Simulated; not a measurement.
# Os2Si2Th, HSE06: a self-consistent calculation at fixed positions

Program: an electronic-structure code (development build), plane waves with its own PAW datasets. The cell is a known structure type with other elements put in, at an estimated volume. It was generated, and needn't be a real material.

## Input

Lengths are in Å, energies in eV and positions fractional. Keys for the starting density, mixing and convergence are left out.

```yaml
crystal:
  lattice:
    - [0.0, 4.15919132, 0.0]
    - [4.15919132, 0.0, 0.0]
    - [2.07959516, 2.07959516, -4.98216537]
  atoms:
    - { symbol: Os, position: [0.75, 0.25, 0.5], spin: 2.0 }
    - { symbol: Os, position: [0.25, 0.75, 0.5], spin: 2.0 }
    - { symbol: Si, position: [0.375, 0.375, 0.25] }
    - { symbol: Si, position: [0.625, 0.625, 0.75] }
    - { symbol: Th, position: [0.0, 0.0, 0.0] }
kpoints:
  mp_grid: { grid: [3, 3, 2], shift: [0, 0, 0] }
magnetization:
  spin_polarized: true
scf:
  occupations: { method: fermi_dirac, width: 0.0942 }
hamiltonian:
  pseudopotentials: { kind: paw }
  xc: hse06
basis:
  ecutwfc: 420
```

## Result

The hybrid ran on the mesh above. Its free energy and density were then corrected to a 5×5×4 mesh, by adding the change that a PBE run showed between the two meshes.

- Free energy: -37284.6866 eV per cell, -7456.9373 eV per atom (its zero depends on the PAW datasets)
- Valence electrons: 52
- k-points at the start of the run: 8
- Spin: collinear, with every site's spin moment under 0.01 μB

Electrons near each atom are the smooth valence density's integral over a sphere (radii in Å: Os 1.40, Si 1.40, Th 1.40). The spheres may overlap, only waves up to 11 Å⁻¹ are summed, and the values aren't ionic charges.

| Atom | Electrons |
|---|---|
| Os 1 | 15.15 |
| Os 2 | 15.15 |
| Si 3 | 4.06 |
| Si 4 | 4.06 |
| Th 5 | 8.49 |

Long-wave Fourier components of the smooth valence density, as its integral over the cell times exp(-iG·r), in electrons:

| h k l | d, Å | Re | Im |
|---|---|---|---|
| 0 0 1 | 4.982 | -18.2 | 0.00 |
| 0 1 0 | 3.838 | 3.13 | 0.00 |
| 1 0 0 | 3.838 | 3.13 | 0.00 |
| 1 0 1 | 3.838 | 3.13 | 0.00 |
| 0 1 1 | 3.838 | 3.13 | 0.00 |
| 1 1 1 | 2.941 | -12.3 | 0.00 |
| 1 -1 0 | 2.941 | -12.3 | 0.00 |
| 0 1 -1 | 2.595 | 3.57 | 0.00 |
| 1 0 -1 | 2.595 | 3.57 | 0.00 |
| 0 1 2 | 2.595 | 3.58 | 0.00 |
| 1 0 2 | 2.595 | 3.58 | 0.00 |
| 1 1 0 | 2.533 | 17.3 | 0.00 |
| 1 1 2 | 2.533 | 17.3 | 0.00 |
| 1 -1 1 | 2.533 | 17.3 | 0.00 |

This state isn't known to be the ground state.
